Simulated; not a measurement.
# Sr2HgMnAs6, r2SCAN: a self-consistent calculation at fixed positions

Program: an electronic-structure code (development build), plane waves with its own PAW datasets. The cell is a known structure type with other elements put in, then strained and with its atoms displaced. It was generated, and needn't be a real material.

## Input

Lengths are in Å, energies in eV and positions fractional. Keys for the starting density, mixing and convergence are left out.

```yaml
crystal:
  lattice:
    - [-0.196966, 6.356472, -0.103782]
    - [6.337395, -0.196966, 0.152202]
    - [2.959506, 3.155242, -4.30086]
  atoms:
    - { symbol: Sr, position: [0.259406, 0.752929, 0.475506] }
    - { symbol: Sr, position: [0.742325, 0.251965, 0.485273] }
    - { symbol: Hg, position: [0.000444, 0.005278, 0.981537] }
    - { symbol: Mn, position: [0.495617, 0.500611, 0.013717] }
    - { symbol: As, position: [0.766994, 0.771045, 0.476526] }
    - { symbol: As, position: [0.227885, 0.240131, 0.537624] }
    - { symbol: As, position: [0.244337, 0.261847, 0.970035] }
    - { symbol: As, position: [0.257672, 0.783586, 0.952751] }
    - { symbol: As, position: [0.772279, 0.776063, 0.970948] }
    - { symbol: As, position: [0.783745, 0.253748, 0.966368] }
kpoints:
  mp_grid: { grid: [4, 4, 4], shift: [0.0, 0.0, 0.0] }
magnetization:
  spin_polarized: false
scf:
  occupations: { method: tetrahedron }
  lower_state_search: "off"
hamiltonian:
  pseudopotentials: { kind: paw }
  xc: r2scan
basis:
  ecutwfc: 500
```

## Result

- Free energy: -54012.0015 eV per cell, -5401.2002 eV per atom (its zero depends on the PAW datasets)
- Valence electrons: 145
- k-points at the start of the run: 36
- Spin: not polarised

Electrons near each atom are the smooth valence density's integral over a sphere (radii in Å: Sr 1.40, Hg 1.40, Mn 1.40, As 1.40). The spheres may overlap, only waves up to 11 Å⁻¹ are summed, and the values aren't ionic charges.

| Atom | Electrons |
|---|---|
| Sr 1 | 8.19 |
| Sr 2 | 8.20 |
| Hg 3 | 21.04 |
| Mn 4 | 15.21 |
| As 5 | 14.72 |
| As 6 | 15.55 |
| As 7 | 14.76 |
| As 8 | 14.61 |
| As 9 | 15.09 |
| As 10 | 14.71 |

Long-wave Fourier components of the smooth valence density, as its integral over the cell times exp(-iG·r), in electrons:

| h k l | d, Å | Re | Im |
|---|---|---|---|
| 0 1 0 | 5.223 | 9.63 | -0.99 |
| 1 0 1 | 5.192 | 11.1 | 3.33 |
| 1 0 0 | 5.039 | 10.1 | -0.74 |
| 0 1 1 | 4.989 | 8.74 | 2.63 |
| 1 -1 0 | 4.621 | 39.9 | 4.01 |
| 1 1 1 | 4.348 | 39.4 | -2.65 |
| 0 0 1 | 4.320 | 38.4 | 10.8 |
| 1 -1 1 | 3.251 | 13.4 | 2.79 |
| 2 0 1 | 3.172 | 13.2 | 0.37 |
| 0 2 1 | 3.161 | 12.6 | -1.16 |
| 1 1 0 | 3.082 | 12.5 | -1.54 |
| 1 -1 -1 | 3.068 | 13.1 | 0.20 |
| 1 1 2 | 3.047 | 11.6 | 6.37 |
| 1 -2 0 | 2.800 | -1.71 | -0.05 |

This state isn't known to be the ground state.
